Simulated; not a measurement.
# CaCuF3, revPBE0: a self-consistent calculation at fixed positions

Program: an electronic-structure code (development build), plane waves with its own PAW datasets. The cell is a known structure type with other elements put in, at an estimated volume. It was generated, and needn't be a real material.

## Input

Lengths are in Å, energies in eV and positions fractional. Keys for the starting density, mixing and convergence are left out.

```yaml
crystal:
  lattice:
    - [2.73134965, 2.76431931, 0.0]
    - [2.73134965, -2.76431931, 0.0]
    - [0.0, 0.0, -3.89147791]
  atoms:
    - { symbol: Ca, position: [0.5, 0.5, 0.0] }
    - { symbol: Cu, position: [0.0, 0.0, 0.5], spin: 1.0 }
    - { symbol: F, position: [0.0, 0.0, 0.0] }
    - { symbol: F, position: [0.5, 0.0, 0.5] }
    - { symbol: F, position: [0.0, 0.5, 0.5] }
kpoints:
  mp_grid: { grid: [3, 3, 3], shift: [0, 0, 0] }
magnetization:
  spin_polarized: true
scf:
  occupations: { method: fermi_dirac }
hamiltonian:
  pseudopotentials: { kind: paw }
  xc: revpbe0
basis:
  ecutwfc: 420
```

## Result

The hybrid ran on the mesh above. Its free energy and density were then corrected to a 5×5×5 mesh, by adding the change that a revPBE run showed between the two meshes.

- Free energy: -10877.7895 eV per cell, -2175.5579 eV per atom (its zero depends on the PAW datasets)
- Valence electrons: 50
- k-points at the start of the run: 8
- Spin: collinear, with every site's spin moment under 0.01 μB

Electrons near each atom are the smooth valence density's integral over a sphere (radii in Å: Ca 1.40, Cu 1.40, F 0.96). The spheres may overlap, only waves up to 11 Å⁻¹ are summed, and the values aren't ionic charges.

| Atom | Electrons |
|---|---|
| Ca 1 | 8.13 |
| Cu 2 | 19.78 |
| F 3 | 6.80 |
| F 4 | 6.81 |
| F 5 | 6.81 |

Long-wave Fourier components of the smooth valence density, as its integral over the cell times exp(-iG·r), in electrons:

| h k l | d, Å | Re | Im |
|---|---|---|---|
| 0 0 1 | 3.892 | -15.7 | 0.00 |
| 0 1 0 | 3.886 | 15.7 | 0.00 |
| 1 0 0 | 3.886 | 15.7 | 0.00 |
| 1 -1 0 | 2.764 | 14.1 | 0.00 |
| 0 1 1 | 2.750 | -14.1 | 0.00 |
| 0 1 -1 | 2.750 | -14.1 | 0.00 |
| 1 0 1 | 2.750 | -14.1 | 0.00 |
| 1 0 -1 | 2.750 | -14.1 | 0.00 |
| 1 1 0 | 2.731 | 14.0 | 0.00 |
| 1 -1 1 | 2.254 | 5.16 | 0.00 |
| 1 -1 -1 | 2.254 | 5.16 | 0.00 |
| 1 1 1 | 2.236 | 5.08 | 0.00 |
| 1 1 -1 | 2.236 | 5.08 | 0.00 |
| 0 0 2 | 1.946 | 26.4 | 0.00 |

This state isn't known to be the ground state.
